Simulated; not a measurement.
# Ag4Se8Al4, LDA: a self-consistent calculation at fixed positions

Program: an electronic-structure code (development build), plane waves with its own PAW datasets. The cell is a slab in vacuum. It was generated, and needn't be a real material.

## Input

Lengths are in Å, energies in eV and positions fractional. Keys for the starting density, mixing and convergence are left out.

```yaml
crystal:
  lattice:
    - [5.752941, 0.0, 0.0]
    - [3.118865, 6.215993, 0.0]
    - [0.0, 0.0, 26.19881846]
  atoms:
    - { symbol: Ag, position: [0.138286, 0.742412, 0.39646044] }
    - { symbol: Ag, position: [0.374699, 0.299538, 0.58689623] }
    - { symbol: Ag, position: [0.4904, 0.169351, 0.45283635] }
    - { symbol: Ag, position: [0.705037, 0.655549, 0.64301999] }
    - { symbol: Se, position: [0.578925, 0.481989, 0.41939287] }
    - { symbol: Se, position: [0.77253, 0.002101, 0.61639989] }
    - { symbol: Se, position: [0.198795, 0.119689, 0.37652227] }
    - { symbol: Se, position: [0.460594, 0.648804, 0.56421211] }
    - { symbol: Se, position: [0.872955, 0.731998, 0.3399846] }
    - { symbol: Se, position: [0.076455, 0.2783, 0.52538819] }
    - { symbol: Se, position: [0.802934, 0.916079, 0.49171332] }
    - { symbol: Se, position: [0.070499, 0.396623, 0.67555789] }
    - { symbol: Al, position: [0.721213, 0.592699, 0.49976284] }
    - { symbol: Al, position: [0.480528, 0.004221, 0.32444211] }
    - { symbol: Al, position: [0.861148, 0.419066, 0.3485684] }
    - { symbol: Al, position: [0.07318, 0.923442, 0.54722515] }
kpoints:
  mp_grid: { grid: [4, 3, 1], shift: [0.0, 0.0, 0.0] }
magnetization:
  spin_polarized: false
scf:
  occupations: { method: fermi_dirac }
  lower_state_search: "off"
hamiltonian:
  pseudopotentials: { kind: paw }
  xc: lda
efield:
  axis: 3
  dipole_correction: true
  amplitude: -0.24
basis:
  ecutwfc: 420
```

## Result

- Free energy: -74946.8162 eV per cell, -4684.1760 eV per atom (its zero depends on the PAW datasets)
- Energy extrapolated to zero smearing: -74946.6561 eV per cell
- Valence electrons: 216
- k-points at the start of the run: 7
- Spin: not polarised

Electrons near each atom are the smooth valence density's integral over a sphere (radii in Å: Ag 1.40, Se 1.40, Al 1.40). The spheres may overlap, only waves up to 11 Å⁻¹ are summed, and the values aren't ionic charges.

| Atom | Electrons |
|---|---|
| Ag 1 | 18.36 |
| Ag 2 | 18.16 |
| Ag 3 | 18.35 |
| Ag 4 | 18.20 |
| Se 5 | 15.23 |
| Se 6 | 15.04 |
| Se 7 | 15.40 |
| Se 8 | 15.37 |
| Se 9 | 15.62 |
| Se 10 | 15.20 |
| Se 11 | 15.61 |
| Se 12 | 14.94 |
| Al 13 | 2.43 |
| Al 14 | 2.60 |
| Al 15 | 2.39 |
| Al 16 | 2.61 |

Long-wave Fourier components of the smooth valence density, as its integral over the cell times exp(-iG·r), in electrons:

| h k l | d, Å | Re | Im |
|---|---|---|---|
| 0 0 1 | 26.199 | -169 | 4.12 |
| 0 0 2 | 13.099 | 62.6 | -2.78 |
| 0 0 3 | 8.733 | 28.2 | -2.92 |
| 0 0 4 | 6.550 | -56.6 | 6.22 |
| 0 1 0 | 6.216 | -8.07 | -0.54 |
| 0 1 1 | 6.048 | 14.2 | -10.5 |
| 0 1 -1 | 6.048 | -11.3 | 21.4 |
| 0 1 2 | 5.616 | -1.82 | 0.20 |
| 0 1 -2 | 5.616 | 24.2 | -32.8 |
| 1 1 0 | 5.297 | -31.6 | 19.4 |
| 0 0 5 | 5.240 | 32.7 | -2.40 |
| 1 1 1 | 5.192 | 23.1 | -34.1 |
| 1 1 -1 | 5.192 | 9.48 | -3.74 |
| 1 0 0 | 5.142 | -1.37 | 7.17 |

This state isn't known to be the ground state.
